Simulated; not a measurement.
# VFe, r2SCANh: a self-consistent calculation at fixed positions

Program: an electronic-structure code (development build), plane waves with its own PAW datasets. The cell matches entry 1522880 of the Crystallography Open Database, at 1.020 times its volume per atom.

## Input

Lengths are in Å, energies in eV and positions fractional. Keys for the starting density, mixing and convergence are left out.

```yaml
crystal:
  lattice:
    - [2.929453, 0.0, 0.0]
    - [0.0, 2.929453, 0.0]
    - [0.0, 0.0, 2.929453]
  atoms:
    - { symbol: V, position: [0.5, 0.5, 0.5] }
    - { symbol: Fe, position: [0.0, 0.0, 0.0] }
kpoints:
  mp_grid: { grid: [4, 4, 4], shift: [0, 0, 0] }
magnetization:
  spin_polarized: false
scf:
  occupations: { method: fermi_dirac }
hamiltonian:
  pseudopotentials: { kind: paw }
  xc: r2scanh
basis:
  ecutwfc: 500
```

## Result

The hybrid ran on the mesh above. Its free energy and density were then corrected to a 6×6×6 mesh, by adding the change that an r2SCAN run showed between the two meshes.

- Free energy: -7400.0760 eV per cell, -3700.0380 eV per atom (its zero depends on the PAW datasets)
- Valence electrons: 29
- k-points at the start of the run: 10
- Spin: not polarised

Electrons near each atom are the smooth valence density's integral over a sphere (radii in Å: V 1.40, Fe 1.40). The spheres may overlap, only waves up to 11 Å⁻¹ are summed, and the values aren't ionic charges.

| Atom | Electrons |
|---|---|
| V 1 | 12.43 |
| Fe 2 | 16.03 |

Long-wave Fourier components of the smooth valence density, as its integral over the cell times exp(-iG·r), in electrons:

| h k l | d, Å | Re | Im |
|---|---|---|---|
| 0 0 1 | 2.929 | 3.15 | 0.00 |
| 0 1 0 | 2.929 | 3.15 | 0.00 |
| 1 0 0 | 2.929 | 3.15 | 0.00 |
| 0 1 1 | 2.071 | 14.4 | 0.00 |
| 0 1 -1 | 2.071 | 14.4 | 0.00 |
| 1 0 1 | 2.071 | 14.4 | 0.00 |
| 1 0 -1 | 2.071 | 14.4 | 0.00 |
| 1 1 0 | 2.071 | 14.4 | 0.00 |
| 1 -1 0 | 2.071 | 14.4 | 0.00 |
| 1 1 1 | 1.691 | 2.44 | 0.00 |
| 1 1 -1 | 1.691 | 2.44 | 0.00 |
| 1 -1 1 | 1.691 | 2.44 | 0.00 |
| 1 -1 -1 | 1.691 | 2.44 | 0.00 |
| 0 0 2 | 1.465 | 9.23 | 0.00 |

This state isn't known to be the ground state.
